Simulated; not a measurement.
# HgI3, PBE: a self-consistent calculation at fixed positions

Program: an electronic-structure code (development build), plane waves with its own PAW datasets. The cell is a known structure type with other elements put in, at an estimated volume. It was generated, and needn't be a real material.

## Input

Lengths are in Å, energies in eV and positions fractional. Keys for the starting density, mixing and convergence are left out.

```yaml
crystal:
  lattice:
    - [5.289701, 0.0, 0.0]
    - [0.0, 5.289701, 0.0]
    - [0.0, 0.0, 5.289701]
  atoms:
    - { symbol: Hg, position: [0.0, 0.0, 0.0] }
    - { symbol: I, position: [0.0, 0.5, 0.5] }
    - { symbol: I, position: [0.5, 0.0, 0.5] }
    - { symbol: I, position: [0.5, 0.5, 0.0] }
kpoints:
  mp_grid: { grid: [4, 4, 4], shift: [0.0, 0.0, 0.0] }
magnetization:
  spin_polarized: false
scf:
  occupations: { method: cold, width: 0.078 }
  lower_state_search: "off"
hamiltonian:
  pseudopotentials: { kind: paw }
  xc: pbe
basis:
  ecutwfc: 420
```

## Result

- Free energy: -36350.5650 eV per cell, -9087.6412 eV per atom (its zero depends on the PAW datasets)
- Energy extrapolated to zero smearing: -36350.5665 eV per cell
- Valence electrons: 71
- k-points at the start of the run: 10
- Spin: not polarised

Electrons near each atom are the smooth valence density's integral over a sphere (radii in Å: Hg 1.40, I 1.40). The spheres may overlap, only waves up to 11 Å⁻¹ are summed, and the values aren't ionic charges.

| Atom | Electrons |
|---|---|
| Hg 1 | 18.34 |
| I 2 | 14.90 |
| I 3 | 14.90 |
| I 4 | 14.90 |

Long-wave Fourier components of the smooth valence density, as its integral over the cell times exp(-iG·r), in electrons:

| h k l | d, Å | Re | Im |
|---|---|---|---|
| 0 0 1 | 5.290 | 2.88 | 0.00 |
| 0 1 0 | 5.290 | 2.88 | 0.00 |
| 1 0 0 | 5.290 | 2.88 | 0.00 |
| 0 1 1 | 3.740 | 2.67 | 0.00 |
| 0 1 -1 | 3.740 | 2.67 | 0.00 |
| 1 0 1 | 3.740 | 2.67 | 0.00 |
| 1 0 -1 | 3.740 | 2.67 | 0.00 |
| 1 1 0 | 3.740 | 2.67 | 0.00 |
| 1 -1 0 | 3.740 | 2.67 | 0.00 |
| 1 1 1 | 3.054 | 43.3 | 0.00 |
| 1 1 -1 | 3.054 | 43.3 | 0.00 |
| 1 -1 1 | 3.054 | 43.3 | 0.00 |
| 1 -1 -1 | 3.054 | 43.3 | 0.00 |
| 0 0 2 | 2.645 | 38.0 | 0.00 |

This state isn't known to be the ground state.
